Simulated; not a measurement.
# In2TmNi2, r2SCAN: a self-consistent calculation at fixed positions

Program: an electronic-structure code (development build), plane waves with its own PAW datasets. The cell is a known structure type with other elements put in, at an estimated volume. It was generated, and needn't be a real material.

## Input

Lengths are in Å, energies in eV and positions fractional. Keys for the starting density, mixing and convergence are left out.

```yaml
crystal:
  lattice:
    - [0.0, 4.113556, 0.0]
    - [4.113556, 0.0, 0.0]
    - [2.056778, 2.056778, -5.452364]
  atoms:
    - { symbol: In, position: [0.375, 0.375, 0.25] }
    - { symbol: In, position: [0.625, 0.625, 0.75] }
    - { symbol: Tm, position: [0.0, 0.0, 0.0] }
    - { symbol: Ni, position: [0.75, 0.25, 0.5] }
    - { symbol: Ni, position: [0.25, 0.75, 0.5] }
kpoints:
  mp_grid: { grid: [5, 5, 4], shift: [0.0, 0.0, 0.5] }
magnetization:
  spin_polarized: false
scf:
  occupations: { method: fermi_dirac }
  lower_state_search: standard
hamiltonian:
  pseudopotentials: { kind: paw }
  xc: r2scan
basis:
  ecutwfc: 500
```

## Result

- Free energy: -35837.1441 eV per cell, -7167.4288 eV per atom (its zero depends on the PAW datasets)
- Energy extrapolated to zero smearing: -35836.9525 eV per cell
- Valence electrons: 85
- k-points at the start of the run: 50 (the crystal's symmetry wasn't imposed)
- Spin: not polarised

Electrons near each atom are the smooth valence density's integral over a sphere (radii in Å: In 1.40, Tm 1.40, Ni 1.38). The spheres may overlap, only waves up to 11 Å⁻¹ are summed, and the values aren't ionic charges.

| Atom | Electrons |
|---|---|
| In 1 | 11.89 |
| In 2 | 11.89 |
| Tm 3 | 20.77 |
| Ni 4 | 17.70 |
| Ni 5 | 17.70 |

Long-wave Fourier components of the smooth valence density, as its integral over the cell times exp(-iG·r), in electrons:

| h k l | d, Å | Re | Im |
|---|---|---|---|
| 0 0 1 | 5.452 | -12.9 | 0.00 |
| 0 1 0 | 3.849 | 4.89 | 0.00 |
| 0 1 1 | 3.849 | 4.89 | 0.00 |
| 1 0 0 | 3.849 | 4.89 | 0.00 |
| 1 0 1 | 3.849 | 4.89 | 0.00 |
| 1 1 1 | 2.909 | 3.29 | 0.00 |
| 1 -1 0 | 2.909 | 3.29 | 0.00 |
| 0 0 2 | 2.726 | 26.9 | 0.00 |
| 0 1 2 | 2.724 | 24.6 | 0.00 |
| 0 1 -1 | 2.724 | 24.6 | 0.00 |
| 1 0 2 | 2.724 | 24.6 | 0.00 |
| 1 0 -1 | 2.724 | 24.6 | 0.00 |
| 1 1 0 | 2.566 | 39.4 | 0.00 |
| 1 1 2 | 2.566 | 39.4 | 0.00 |

This state isn't known to be the ground state.
